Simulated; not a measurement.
# Ca2Ti2Si2O10, a composed functional: a self-consistent calculation at fixed positions

Program: an electronic-structure code (development build), plane waves with its own PAW datasets. The cell matches entry 9001327 of the Crystallography Open Database, at 0.963 times its volume per atom.

## Input

Lengths are in Å, energies in eV and positions fractional. Keys for the starting density, mixing and convergence are left out.

```yaml
crystal:
  lattice:
    - [3.24045304, 4.30431293, 0.0]
    - [3.24045304, -4.30431293, 0.0]
    - [2.81065365, 0.0, -6.37562592]
  atoms:
    - { symbol: Ca, position: [0.1686, 0.8314, 0.25] }
    - { symbol: Ca, position: [0.8314, 0.1686, 0.75] }
    - { symbol: Ti, position: [0.5, 0.5, 0.0] }
    - { symbol: Ti, position: [0.5, 0.5, 0.5] }
    - { symbol: Si, position: [0.1827, 0.8173, 0.75] }
    - { symbol: Si, position: [0.8173, 0.1827, 0.25] }
    - { symbol: O, position: [0.5717, 0.4283, 0.75] }
    - { symbol: O, position: [0.4283, 0.5717, 0.25] }
    - { symbol: O, position: [0.2511, 0.1191, 0.5897] }
    - { symbol: O, position: [0.8809, 0.7489, 0.9103] }
    - { symbol: O, position: [0.7489, 0.8809, 0.4103] }
    - { symbol: O, position: [0.1191, 0.2511, 0.0897] }
    - { symbol: O, position: [0.3928, 0.8138, 0.8812] }
    - { symbol: O, position: [0.1862, 0.6072, 0.6188] }
    - { symbol: O, position: [0.6072, 0.1862, 0.1188] }
    - { symbol: O, position: [0.8138, 0.3928, 0.3812] }
kpoints:
  mp_grid: { grid: [4, 4, 3], shift: [0.5, 0.5, 0.0] }
magnetization:
  spin_polarized: false
scf:
  occupations: { method: fermi_dirac }
  lower_state_search: "off"
hamiltonian:
  pseudopotentials: { kind: paw }
  xc: { exchange: { pbe: 0.34, rpbe: 0.66 }, correlation: lyp }
basis:
  ecutwfc: 420
```

## Result

- Free energy: -15643.2732 eV per cell, -977.7046 eV per atom (its zero depends on the PAW datasets)
- Energy extrapolated to zero smearing: -15643.2732 eV per cell
- Valence electrons: 112
- k-points at the start of the run: 16
- Spin: not polarised

Electrons near each atom are the smooth valence density's integral over a sphere (radii in Å: Ca 1.40, Ti 1.40, Si 1.40, O 0.95). The spheres may overlap, only waves up to 11 Å⁻¹ are summed, and the values aren't ionic charges.

| Atom | Electrons |
|---|---|
| Ca 1 | 8.59 |
| Ca 2 | 8.59 |
| Ti 3 | 12.20 |
| Ti 4 | 12.20 |
| Si 5 | 7.47 |
| Si 6 | 7.47 |
| O 7 | 5.84 |
| O 8 | 5.84 |
| O 9 | 5.90 |
| O 10 | 5.90 |
| O 11 | 5.90 |
| O 12 | 5.90 |
| O 13 | 5.91 |
| O 14 | 5.91 |
| O 15 | 5.91 |
| O 16 | 5.91 |

Long-wave Fourier components of the smooth valence density, as its integral over the cell times exp(-iG·r), in electrons:

| h k l | d, Å | Re | Im |
|---|---|---|---|
| 0 1 0 | 4.884 | -15.8 | 0.00 |
| 1 0 0 | 4.884 | -15.8 | 0.00 |
| 0 1 1 | 4.704 | 3.22 | 0.00 |
| 1 0 1 | 4.704 | -3.22 | 0.00 |
| 1 -1 0 | 4.304 | 10.2 | 0.00 |
| 1 -1 1 | 3.567 | 0.44 | 0.00 |
| 1 -1 -1 | 3.567 | -0.44 | 0.00 |
| 0 1 -1 | 3.373 | 1.45 | 0.00 |
| 1 0 -1 | 3.373 | -1.45 | 0.00 |
| 0 1 2 | 3.200 | -27.7 | 0.00 |
| 1 0 2 | 3.200 | -27.7 | 0.00 |
| 0 0 2 | 3.188 | 0.89 | 0.00 |
| 1 1 0 | 2.965 | 28.7 | 0.00 |
| 1 1 2 | 2.808 | -6.96 | 0.00 |

This state isn't known to be the ground state.
